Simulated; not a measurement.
# SrBi2O6, PBE: a self-consistent calculation at fixed positions

Program: an electronic-structure code (development build), plane waves with its own PAW datasets. The cell is strained, with displaced atoms. It was generated, and needn't be a real material.

## Input

Lengths are in Å, energies in eV and positions fractional. Keys for the starting density, mixing and convergence are left out.

```yaml
crystal:
  lattice:
    - [2.83099, 4.949083, -0.128545]
    - [-2.768446, 4.912973, -0.083705]
    - [-0.043216, -0.118106, 5.384594]
  atoms:
    - { symbol: Sr, position: [0.974888, 0.032745, 0.986215] }
    - { symbol: Bi, position: [0.328252, 0.327297, 0.491476] }
    - { symbol: Bi, position: [0.664363, 0.677916, 0.482416] }
    - { symbol: O, position: [0.641578, 0.355002, 0.271785] }
    - { symbol: O, position: [0.006011, 0.628398, 0.273438] }
    - { symbol: O, position: [0.385409, 0.99049, 0.275638] }
    - { symbol: O, position: [0.980844, 0.410217, 0.722352] }
    - { symbol: O, position: [0.36001, 0.647719, 0.713447] }
    - { symbol: O, position: [0.627532, 0.004992, 0.712449] }
kpoints:
  mp_grid: { grid: [4, 4, 4], shift: [0.5, 0.0, 0.0] }
magnetization:
  spin_polarized: false
scf:
  occupations: { method: fermi_dirac }
  lower_state_search: "off"
hamiltonian:
  pseudopotentials: { kind: paw }
  xc: pbe
basis:
  ecutwfc: 420
```

## Result

- Free energy: -31738.7521 eV per cell, -3526.5280 eV per atom (its zero depends on the PAW datasets)
- Energy extrapolated to zero smearing: -31738.7515 eV per cell
- Valence electrons: 76
- k-points at the start of the run: 32
- Spin: not polarised

Electrons near each atom are the smooth valence density's integral over a sphere (radii in Å: Sr 1.40, Bi 1.40, O 0.95). The spheres may overlap, only waves up to 11 Å⁻¹ are summed, and the values aren't ionic charges.

| Atom | Electrons |
|---|---|
| Sr 1 | 8.01 |
| Bi 2 | 13.01 |
| Bi 3 | 13.13 |
| O 4 | 5.60 |
| O 5 | 5.62 |
| O 6 | 5.71 |
| O 7 | 5.62 |
| O 8 | 5.55 |
| O 9 | 5.67 |

Long-wave Fourier components of the smooth valence density, as its integral over the cell times exp(-iG·r), in electrons:

| h k l | d, Å | Re | Im |
|---|---|---|---|
| 0 0 1 | 5.380 | -21.8 | -1.42 |
| 1 1 0 | 4.927 | -9.76 | 0.29 |
| 1 0 0 | 4.894 | -7.99 | 1.67 |
| 0 1 0 | 4.842 | -7.35 | 0.00 |
| 1 1 -1 | 3.715 | 17.0 | -1.45 |
| 1 0 -1 | 3.685 | 15.2 | -0.44 |
| 0 1 -1 | 3.613 | 14.7 | -2.16 |
| 0 1 1 | 3.586 | 13.4 | -1.22 |
| 1 0 1 | 3.558 | 15.7 | 2.56 |
| 1 1 1 | 3.558 | 15.8 | 0.40 |
| 2 1 0 | 2.849 | 7.58 | 1.26 |
| 1 2 0 | 2.818 | 8.97 | -1.27 |
| 1 -1 0 | 2.799 | 2.94 | 1.27 |
| 0 0 2 | 2.690 | -5.39 | 1.47 |

This state isn't known to be the ground state.
